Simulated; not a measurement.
# O6RuK2Ho, a composed functional: a self-consistent calculation at fixed positions

Program: an electronic-structure code (development build), plane waves with its own PAW datasets. The cell is a known structure type with other elements put in, at an estimated volume. It was generated, and needn't be a real material.

## Input

Lengths are in Å, energies in eV and positions fractional. Keys for the starting density, mixing and convergence are left out.

```yaml
crystal:
  lattice:
    - [0.0, 4.140938, 4.140938]
    - [4.140938, 0.0, 4.140938]
    - [4.140938, 4.140938, 0.0]
  atoms:
    - { symbol: O, position: [0.7656, 0.2344, 0.2344] }
    - { symbol: O, position: [0.2344, 0.7656, 0.2344] }
    - { symbol: O, position: [0.2344, 0.7656, 0.7656] }
    - { symbol: O, position: [0.7656, 0.2344, 0.7656] }
    - { symbol: O, position: [0.2344, 0.2344, 0.7656] }
    - { symbol: O, position: [0.7656, 0.7656, 0.2344] }
    - { symbol: Ru, position: [0.0, 0.0, 0.0] }
    - { symbol: K, position: [0.25, 0.25, 0.25] }
    - { symbol: K, position: [0.75, 0.75, 0.75] }
    - { symbol: Ho, position: [0.5, 0.5, 0.5] }
kpoints:
  mp_grid: { grid: [4, 4, 4], shift: [0.0, 0.0, 0.0] }
magnetization:
  spin_polarized: false
scf:
  occupations: { method: fermi_dirac }
  lower_state_search: "off"
hamiltonian:
  pseudopotentials: { kind: paw }
  xc: { exchange: pbe, correlation: lyp }
basis:
  ecutwfc: 420
```

## Result

- Free energy: -23673.9324 eV per cell, -2367.3932 eV per atom (its zero depends on the PAW datasets)
- Energy extrapolated to zero smearing: -23673.5853 eV per cell
- Valence electrons: 91
- k-points at the start of the run: 8
- Spin: not polarised

Electrons near each atom are the smooth valence density's integral over a sphere (radii in Å: O 0.95, Ru 1.40, K 1.40, Ho 1.40). The spheres may overlap, only waves up to 11 Å⁻¹ are summed, and the values aren't ionic charges.

| Atom | Electrons |
|---|---|
| O 1 | 5.63 |
| O 2 | 5.63 |
| O 3 | 5.63 |
| O 4 | 5.63 |
| O 5 | 5.63 |
| O 6 | 5.63 |
| Ru 7 | 15.84 |
| K 8 | 7.87 |
| K 9 | 7.87 |
| Ho 10 | 19.18 |

Long-wave Fourier components of the smooth valence density, as its integral over the cell times exp(-iG·r), in electrons:

| h k l | d, Å | Re | Im |
|---|---|---|---|
| 0 0 1 | 4.782 | -1.36 | 0.00 |
| 0 1 0 | 4.782 | -1.36 | 0.00 |
| 1 0 0 | 4.782 | -1.36 | 0.00 |
| 1 1 1 | 4.782 | -1.36 | 0.00 |
| 0 1 1 | 4.141 | 25.6 | 0.00 |
| 1 0 1 | 4.141 | 25.6 | 0.00 |
| 1 1 0 | 4.141 | 25.6 | 0.00 |
| 0 1 -1 | 2.928 | 23.7 | 0.00 |
| 1 0 -1 | 2.928 | 23.7 | 0.00 |
| 1 1 2 | 2.928 | 23.7 | 0.00 |
| 1 2 1 | 2.928 | 23.7 | 0.00 |
| 1 -1 0 | 2.928 | 23.7 | 0.00 |
| 2 1 1 | 2.928 | 23.7 | 0.00 |
| 0 1 2 | 2.497 | -4.71 | 0.00 |

This state isn't known to be the ground state.
